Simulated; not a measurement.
# RbHgF3, PBE: a self-consistent calculation at fixed positions

Program: an electronic-structure code (development build), plane waves with its own PAW datasets. The cell is strained, with displaced atoms. It was generated, and needn't be a real material.

## Input

Lengths are in Å, energies in eV and positions fractional. Keys for the starting density, mixing and convergence are left out.

```yaml
crystal:
  lattice:
    - [4.438647, -0.002426, -0.003327]
    - [-0.002426, 4.44761, -0.008043]
    - [-0.003327, -0.008043, 4.456571]
  atoms:
    - { symbol: Rb, position: [0.007062, 0.984488, 0.048206] }
    - { symbol: Hg, position: [0.505285, 0.508361, 0.504286] }
    - { symbol: F, position: [0.035165, 0.464493, 0.538718] }
    - { symbol: F, position: [0.546061, 0.9494, 0.535348] }
    - { symbol: F, position: [0.522129, 0.492708, 0.946408] }
kpoints:
  mp_grid: { grid: [4, 4, 4], shift: [0.0, 0.0, 0.5] }
magnetization:
  spin_polarized: false
scf:
  occupations: { method: fermi_dirac }
  lower_state_search: "off"
hamiltonian:
  pseudopotentials: { kind: paw }
  xc: pbe
basis:
  ecutwfc: 420
```

## Result

- Free energy: -19506.0448 eV per cell, -3901.2090 eV per atom (its zero depends on the PAW datasets)
- Energy extrapolated to zero smearing: -19506.0441 eV per cell
- Valence electrons: 50
- k-points at the start of the run: 32
- Spin: not polarised

Electrons near each atom are the smooth valence density's integral over a sphere (radii in Å: Rb 1.40, Hg 1.40, F 0.96). The spheres may overlap, only waves up to 11 Å⁻¹ are summed, and the values aren't ionic charges.

| Atom | Electrons |
|---|---|
| Rb 1 | 7.45 |
| Hg 2 | 18.83 |
| F 3 | 6.70 |
| F 4 | 6.73 |
| F 5 | 6.73 |

Long-wave Fourier components of the smooth valence density, as the integral over the cell of the density times exp(-iG·r), in electrons:

| h k l | d, Å | Re | Im |
|---|---|---|---|
| 0 0 1 | 4.457 | -16.4 | 3.63 |
| 0 1 0 | 4.448 | -16.2 | 1.67 |
| 1 0 0 | 4.439 | -15.9 | 1.58 |
| 0 1 -1 | 3.154 | 11.8 | 2.63 |
| 1 0 -1 | 3.147 | 12.2 | 3.07 |
| 1 -1 0 | 3.143 | 13.1 | 4.21 |
| 1 0 1 | 3.143 | 11.4 | -3.59 |
| 0 1 1 | 3.142 | 12.0 | -4.62 |
| 1 1 0 | 3.140 | 11.6 | -1.56 |
| 1 1 -1 | 2.571 | 6.51 | 2.20 |
| 1 -1 1 | 2.571 | 4.32 | -7.47 |
| 1 -1 -1 | 2.567 | 6.28 | -5.27 |
| 1 1 1 | 2.562 | 7.00 | -0.61 |
| 0 0 2 | 2.228 | 22.7 | -3.03 |

This state isn't known to be the ground state.
